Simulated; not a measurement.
# Si2O6Na4, PBE: a self-consistent calculation at fixed positions

Program: an electronic-structure code (development build), plane waves with its own PAW datasets. The cell is a slab in vacuum. It was generated, and needn't be a real material.

## Input

Lengths are in Å, energies in eV and positions fractional. Keys for the starting density, mixing and convergence are left out.

```yaml
crystal:
  lattice:
    - [5.924347, 0.0, 0.0]
    - [-2.956679, -5.176428, 0.0]
    - [0.0, 0.0, 16.397983]
  atoms:
    - { symbol: Si, position: [0.988515, 0.149929, 0.046314] }
    - { symbol: Si, position: [0.969031, 0.826545, 0.193237] }
    - { symbol: O, position: [0.242928, 0.419559, 0.067338] }
    - { symbol: O, position: [0.740361, 0.581787, 0.202916] }
    - { symbol: O, position: [0.737311, 0.155839, 0.063302] }
    - { symbol: O, position: [0.279842, 0.85979, 0.21335] }
    - { symbol: Na, position: [0.334142, 0.521901, 0.205365] }
    - { symbol: Na, position: [0.659757, 0.496462, 0.068822] }
    - { symbol: Na, position: [0.686304, 0.178717, 0.211831] }
    - { symbol: Na, position: [0.325701, 0.806361, 0.070362] }
    - { symbol: O, position: [0.999369, 0.076302, 0.244814] }
    - { symbol: O, position: [0.988186, 0.907056, 0.098592] }
kpoints:
  mp_grid: { grid: [4, 4, 1], shift: [0.5, 0.0, 0.0] }
magnetization:
  spin_polarized: false
scf:
  occupations: { method: fermi_dirac }
  lower_state_search: "off"
hamiltonian:
  pseudopotentials: { kind: paw }
  xc: pbe
basis:
  ecutwfc: 420
```

## Result

- Free energy: -10628.4437 eV per cell, -885.7036 eV per atom (its zero depends on the PAW datasets)
- Energy extrapolated to zero smearing: -10628.3573 eV per cell
- Valence electrons: 80
- k-points at the start of the run: 8
- Spin: not polarised

Electrons near each atom are the smooth valence density's integral over a sphere (radii in Å: Si 1.40, O 0.95, Na 1.40). The spheres may overlap, only waves up to 11 Å⁻¹ are summed, and the values aren't ionic charges.

| Atom | Electrons |
|---|---|
| Si 1 | 6.44 |
| Si 2 | 7.91 |
| O 3 | 5.79 |
| O 4 | 5.99 |
| O 5 | 5.83 |
| O 6 | 5.67 |
| Na 7 | 8.45 |
| Na 8 | 8.48 |
| Na 9 | 8.45 |
| Na 10 | 8.50 |
| O 11 | 5.70 |
| O 12 | 5.97 |

Long-wave Fourier components of the smooth valence density, as its integral over the cell times exp(-iG·r), in electrons:

| h k l | d, Å | Re | Im |
|---|---|---|---|
| 0 0 1 | 16.398 | 44.5 | -55.1 |
| 0 0 2 | 8.199 | -9.90 | -45.7 |
| 0 0 3 | 5.466 | -14.1 | -7.24 |
| 0 1 0 | 5.176 | -0.41 | 1.51 |
| 1 0 0 | 5.144 | -0.57 | 1.17 |
| 1 -1 0 | 5.140 | -0.30 | 2.31 |
| 0 1 1 | 4.936 | -0.89 | 0.56 |
| 0 1 -1 | 4.936 | -4.42 | 2.19 |
| 1 0 1 | 4.908 | -1.00 | 0.50 |
| 1 0 -1 | 4.908 | -2.64 | 0.71 |
| 1 -1 1 | 4.904 | -0.39 | 0.79 |
| 1 -1 -1 | 4.904 | -1.92 | 1.52 |
| 0 1 2 | 4.377 | 0.73 | 2.43 |
| 0 1 -2 | 4.377 | -6.96 | -3.57 |

This state isn't known to be the ground state.
